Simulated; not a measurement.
# IrBaO3, a composed functional: a self-consistent calculation at fixed positions

Program: an electronic-structure code (development build), plane waves with its own PAW datasets. The cell is strained, with displaced atoms. It was generated, and needn't be a real material.

## Input

Lengths are in Å, energies in eV and positions fractional. Keys for the starting density, mixing and convergence are left out.

```yaml
crystal:
  lattice:
    - [4.075444, 0.00965, -0.027961]
    - [0.00965, 4.040559, 0.011366]
    - [-0.027961, 0.011366, 4.091261]
  atoms:
    - { symbol: Ir, position: [0.038756, 0.011244, 0.993887] }
    - { symbol: Ba, position: [0.522506, 0.481265, 0.512358] }
    - { symbol: O, position: [0.481957, 0.031004, 0.02383] }
    - { symbol: O, position: [0.969868, 0.474662, 0.01679] }
    - { symbol: O, position: [0.989552, 0.970815, 0.500658] }
kpoints:
  mp_grid: { grid: [5, 5, 5], shift: [0.5, 0.0, 0.5] }
magnetization:
  spin_polarized: false
scf:
  occupations: { method: fermi_dirac }
  lower_state_search: "off"
hamiltonian:
  pseudopotentials: { kind: paw }
  xc: { exchange: b88, correlation: vwn5 }
basis:
  ecutwfc: 420
```

## Result

- Free energy: -19832.7238 eV per cell, -3966.5448 eV per atom (its zero depends on the PAW datasets)
- Energy extrapolated to zero smearing: -19832.6611 eV per cell
- Valence electrons: 45
- k-points at the start of the run: 63
- Spin: not polarised

Electrons near each atom are the smooth valence density's integral over a sphere (radii in Å: Ir 1.40, Ba 1.40, O 0.95). The spheres may overlap, only waves up to 11 Å⁻¹ are summed, and the values aren't ionic charges.

| Atom | Electrons |
|---|---|
| Ir 1 | 16.51 |
| Ba 2 | 7.45 |
| O 3 | 5.81 |
| O 4 | 5.76 |
| O 5 | 5.71 |

Long-wave Fourier components of the smooth valence density, as the integral over the cell of the density times exp(-iG·r), in electrons:

| h k l | d, Å | Re | Im |
|---|---|---|---|
| 0 0 1 | 4.091 | 12.0 | -0.41 |
| 1 0 0 | 4.075 | 11.8 | -1.45 |
| 0 1 0 | 4.040 | 12.0 | -2.36 |
| 1 0 -1 | 2.907 | 7.90 | -3.06 |
| 0 1 1 | 2.883 | 8.03 | -2.69 |
| 1 1 0 | 2.876 | 7.86 | -3.05 |
| 1 0 1 | 2.868 | 7.88 | -2.35 |
| 0 1 -1 | 2.867 | 8.24 | -2.60 |
| 1 -1 0 | 2.862 | 8.07 | -4.44 |
| 1 -1 -1 | 2.360 | -5.30 | -3.02 |
| 1 1 -1 | 2.359 | -5.59 | -5.58 |
| 1 1 1 | 2.347 | -5.52 | -2.81 |
| 1 -1 1 | 2.330 | -5.38 | -0.25 |
| 0 0 2 | 2.046 | 16.1 | -1.30 |

This state isn't known to be the ground state.
